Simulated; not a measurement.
# I4Si2H8C2, r2SCAN: a self-consistent calculation at fixed positions

Program: an electronic-structure code (development build), plane waves with its own PAW datasets. The cell is a known structure type with other elements put in, at an estimated volume. It was generated, and needn't be a real material.

## Input

Lengths are in Å, energies in eV and positions fractional. Keys for the starting density, mixing and convergence are left out.

```yaml
crystal:
  lattice:
    - [6.514254, 0.0, 0.0]
    - [-3.142453, 6.276427, 0.0]
    - [-0.947384, -2.892585, 8.410752]
  atoms:
    - { symbol: I, position: [0.96486, 0.8448, 0.16215] }
    - { symbol: I, position: [0.03514, 0.1552, 0.83785] }
    - { symbol: I, position: [0.46946, 0.67963, 0.34287] }
    - { symbol: I, position: [0.53054, 0.32037, 0.65713] }
    - { symbol: Si, position: [0.78179, 0.62852, 0.30722] }
    - { symbol: Si, position: [0.21821, 0.37148, 0.69278] }
    - { symbol: H, position: [0.944, 0.72, 0.464] }
    - { symbol: H, position: [0.056, 0.28, 0.536] }
    - { symbol: C, position: [0.6746, 0.3026, 0.1909] }
    - { symbol: C, position: [0.3254, 0.6974, 0.8091] }
    - { symbol: H, position: [0.548686, 0.243253, 0.064647] }
    - { symbol: H, position: [0.451314, 0.756747, 0.935353] }
    - { symbol: H, position: [0.572351, 0.192537, 0.266917] }
    - { symbol: H, position: [0.427649, 0.807463, 0.733083] }
    - { symbol: H, position: [0.840411, 0.284307, 0.166392] }
    - { symbol: H, position: [0.159589, 0.715693, 0.833608] }
kpoints:
  mp_grid: { grid: [3, 3, 2], shift: [0.0, 0.5, 0.0] }
magnetization:
  spin_polarized: false
scf:
  occupations: { method: fermi_dirac, width: 0.02 }
  lower_state_search: "off"
hamiltonian:
  pseudopotentials: { kind: paw }
  xc: r2scan
basis:
  ecutwfc: 500
```

## Result

- Free energy: -32023.3210 eV per cell, -2001.4576 eV per atom (its zero depends on the PAW datasets)
- Energy extrapolated to zero smearing: -32023.3210 eV per cell
- Valence electrons: 92
- k-points at the start of the run: 10
- Spin: not polarised

Electrons near each atom are the smooth valence density's integral over a sphere (radii in Å: I 1.40, Si 1.40, H 0.66, C 1.06). The spheres may overlap, only waves up to 11 Å⁻¹ are summed, and the values aren't ionic charges.

| Atom | Electrons |
|---|---|
| I 1 | 15.26 |
| I 2 | 15.26 |
| I 3 | 15.25 |
| I 4 | 15.25 |
| Si 5 | 4.14 |
| Si 6 | 4.14 |
| H 7 | 0.74 |
| H 8 | 0.74 |
| C 9 | 4.15 |
| C 10 | 4.15 |
| H 11 | 0.76 |
| H 12 | 0.76 |
| H 13 | 0.76 |
| H 14 | 0.76 |
| H 15 | 0.76 |
| H 16 | 0.76 |

Long-wave Fourier components of the smooth valence density, as its integral over the cell times exp(-iG·r), in electrons:

| h k l | d, Å | Re | Im |
|---|---|---|---|
| 0 0 1 | 8.411 | 0.14 | 0.00 |
| 0 1 0 | 5.935 | -2.28 | 0.00 |
| 0 1 -1 | 5.823 | -20.5 | 0.00 |
| 1 -1 0 | 5.727 | 23.3 | 0.00 |
| 1 0 0 | 5.645 | -2.91 | 0.00 |
| 1 0 -1 | 5.336 | 12.2 | 0.00 |
| 1 -1 1 | 4.880 | -0.99 | 0.00 |
| 1 -1 -1 | 4.600 | 5.78 | 0.00 |
| 0 1 1 | 4.243 | 45.4 | 0.00 |
| 1 0 1 | 4.229 | 34.9 | 0.00 |
| 0 0 2 | 4.205 | -28.8 | 0.00 |
| 0 1 -2 | 4.121 | 11.4 | 0.00 |
| 1 0 -2 | 3.860 | -9.86 | 0.00 |
| 1 1 -1 | 3.541 | -2.01 | 0.00 |

This state isn't known to be the ground state.
